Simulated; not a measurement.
# Hg2I4, LDA with spin-orbit coupling: a self-consistent calculation at fixed positions

Program: an electronic-structure code (development build), plane waves with its own PAW datasets. The cell matches entry 9015414 of the Crystallography Open Database, at 1.002 times its volume per atom.

## Input

Lengths are in Å, energies in eV and positions fractional. Keys for the starting density, mixing and convergence are left out.

```yaml
crystal:
  lattice:
    - [4.369894, 0.0, 0.0]
    - [0.0, 4.369894, 0.0]
    - [0.0, 0.0, 12.476834]
  atoms:
    - { symbol: Hg, position: [0.25, 0.75, 0.25] }
    - { symbol: Hg, position: [0.75, 0.25, 0.75] }
    - { symbol: I, position: [0.25, 0.25, 0.389] }
    - { symbol: I, position: [0.25, 0.25, 0.889] }
    - { symbol: I, position: [0.75, 0.75, 0.611] }
    - { symbol: I, position: [0.75, 0.75, 0.111] }
kpoints:
  mp_grid: { grid: [4, 4, 2], shift: [0.0, 0.0, 0.0] }
magnetization:
  noncollinear: true
  spin_orbit: true
scf:
  occupations: { method: fermi_dirac }
hamiltonian:
  pseudopotentials: { kind: paw_fr }
  xc: lda
basis:
  ecutwfc: 420
```

## Result

- Free energy: -56559.6799 eV per cell, -9426.6133 eV per atom (its zero depends on the PAW datasets)
- Energy extrapolated to zero smearing: -56559.6788 eV per cell
- Valence electrons: 108
- k-points at the start of the run: 12
- Spin: spinor wavefunctions, with every site's spin moment under 0.01 μB

Electrons near each atom are the smooth valence density's integral over a sphere (radii in Å: Hg 1.40, I 1.40). The spheres may overlap, only waves up to 11 Å⁻¹ are summed, and the values aren't ionic charges.

| Atom | Electrons |
|---|---|
| Hg 1 | 18.60 |
| Hg 2 | 18.60 |
| I 3 | 15.06 |
| I 4 | 15.06 |
| I 5 | 15.06 |
| I 6 | 15.06 |

Long-wave Fourier components of the smooth valence density, as its integral over the cell times exp(-iG·r), in electrons:

| h k l | d, Å | Re | Im |
|---|---|---|---|
| 0 0 2 | 6.238 | -25.0 | 0.00 |
| 0 1 1 | 4.124 | 30.4 | 0.00 |
| 0 1 -1 | 4.124 | -30.4 | 0.00 |
| 1 0 1 | 4.124 | -30.4 | 0.00 |
| 1 0 -1 | 4.124 | 30.4 | 0.00 |
| 0 1 2 | 3.579 | 45.5 | 0.00 |
| 0 1 -2 | 3.579 | -45.5 | 0.00 |
| 1 0 2 | 3.579 | 45.5 | 0.00 |
| 1 0 -2 | 3.579 | -45.5 | 0.00 |
| 0 0 4 | 3.119 | -13.6 | 0.00 |
| 1 1 0 | 3.090 | -15.8 | 0.00 |
| 1 -1 0 | 3.090 | 15.8 | 0.00 |
| 0 1 3 | 3.013 | -25.2 | 0.00 |
| 0 1 -3 | 3.013 | 25.2 | 0.00 |

This state isn't known to be the ground state.
